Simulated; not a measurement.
# B2Na5SNi, LDA +U: a self-consistent calculation at fixed positions

Program: an electronic-structure code (development build), plane waves with its own PAW datasets. The cell is a known structure type with other elements put in, then strained and with its atoms displaced. It was generated, and needn't be a real material.

## Input

Lengths are in Å, energies in eV and positions fractional. Keys for the starting density, mixing and convergence are left out.

```yaml
crystal:
  lattice:
    - [4.481312, -0.052192, -0.058985]
    - [-0.052192, 4.502337, -0.173664]
    - [-0.104809, -0.308578, 8.177308]
  atoms:
    - { symbol: B, position: [0.005493, 0.970469, 0.213399] }
    - { symbol: B, position: [0.010425, 0.002986, 0.782572] }
    - { symbol: Na, position: [0.981522, 0.496964, 0.2529] }
    - { symbol: Na, position: [0.480124, 0.989997, 0.252045] }
    - { symbol: Na, position: [0.026464, 0.48537, 0.746242] }
    - { symbol: Na, position: [0.493183, 0.994063, 0.746248] }
    - { symbol: S, position: [0.511556, 0.492725, 0.500616] }
    - { symbol: Na, position: [0.982516, 0.000536, 0.502669] }
    - { symbol: Ni, position: [0.000656, 0.00561, 0.004776] }
kpoints:
  mp_grid: { grid: [4, 4, 3], shift: [0.5, 0.0, 0.0] }
magnetization:
  spin_polarized: true
scf:
  occupations: { method: fermi_dirac, width: 0.0696 }
hamiltonian:
  pseudopotentials: { kind: paw }
  xc: lda
  hubbard:
    projectors: all-electron-ortho-atomic
    sites:
      - { species: Ni, l: d, u_eff: 6.85 }
      - { species: S, l: p, u_eff: 0.0 }
    v: [{ species: [Ni, S], l: [d, p], v: 1.14, r_cut: 5.936 }]
basis:
  ecutwfc: 420
```

## Result

- Free energy: -14266.8932 eV per cell, -1585.2104 eV per atom (its zero depends on the PAW datasets)
- Energy extrapolated to zero smearing: -14266.8582 eV per cell
- Valence electrons: 75
- k-points at the start of the run: 24
- Spin: collinear, with every site's spin moment under 0.01 μB

Electrons near each atom are the smooth valence density's integral over a sphere (radii in Å: B 1.15, Na 1.40, S 1.32, Ni 1.38). The spheres may overlap, only waves up to 11 Å⁻¹ are summed, and the values aren't ionic charges.

| Atom | Electrons |
|---|---|
| B 1 | 2.91 |
| B 2 | 2.74 |
| Na 3 | 8.54 |
| Na 4 | 8.55 |
| Na 5 | 8.55 |
| Na 6 | 8.56 |
| S 7 | 5.18 |
| Na 8 | 8.54 |
| Ni 9 | 18.16 |

Long-wave Fourier components of the smooth valence density, as its integral over the cell times exp(-iG·r), in electrons:

| h k l | d, Å | Re | Im |
|---|---|---|---|
| 0 0 1 | 8.157 | 3.94 | -0.34 |
| 0 1 0 | 4.492 | 23.5 | -0.50 |
| 1 0 0 | 4.479 | 23.4 | -0.79 |
| 0 0 2 | 4.079 | -6.34 | -1.54 |
| 0 1 -1 | 4.069 | 11.7 | 0.02 |
| 1 0 -1 | 3.972 | 11.1 | -0.72 |
| 1 0 1 | 3.882 | 14.0 | -1.60 |
| 0 1 1 | 3.813 | 13.4 | -0.52 |
| 1 -1 0 | 3.212 | -0.24 | 1.05 |
| 0 1 -2 | 3.142 | 15.1 | 0.43 |
| 1 1 0 | 3.133 | -0.46 | -2.03 |
| 1 0 -2 | 3.058 | 15.2 | 3.50 |
| 1 -1 1 | 3.025 | 2.46 | -0.21 |
| 1 1 -1 | 2.999 | 7.20 | -0.70 |

This state isn't known to be the ground state.
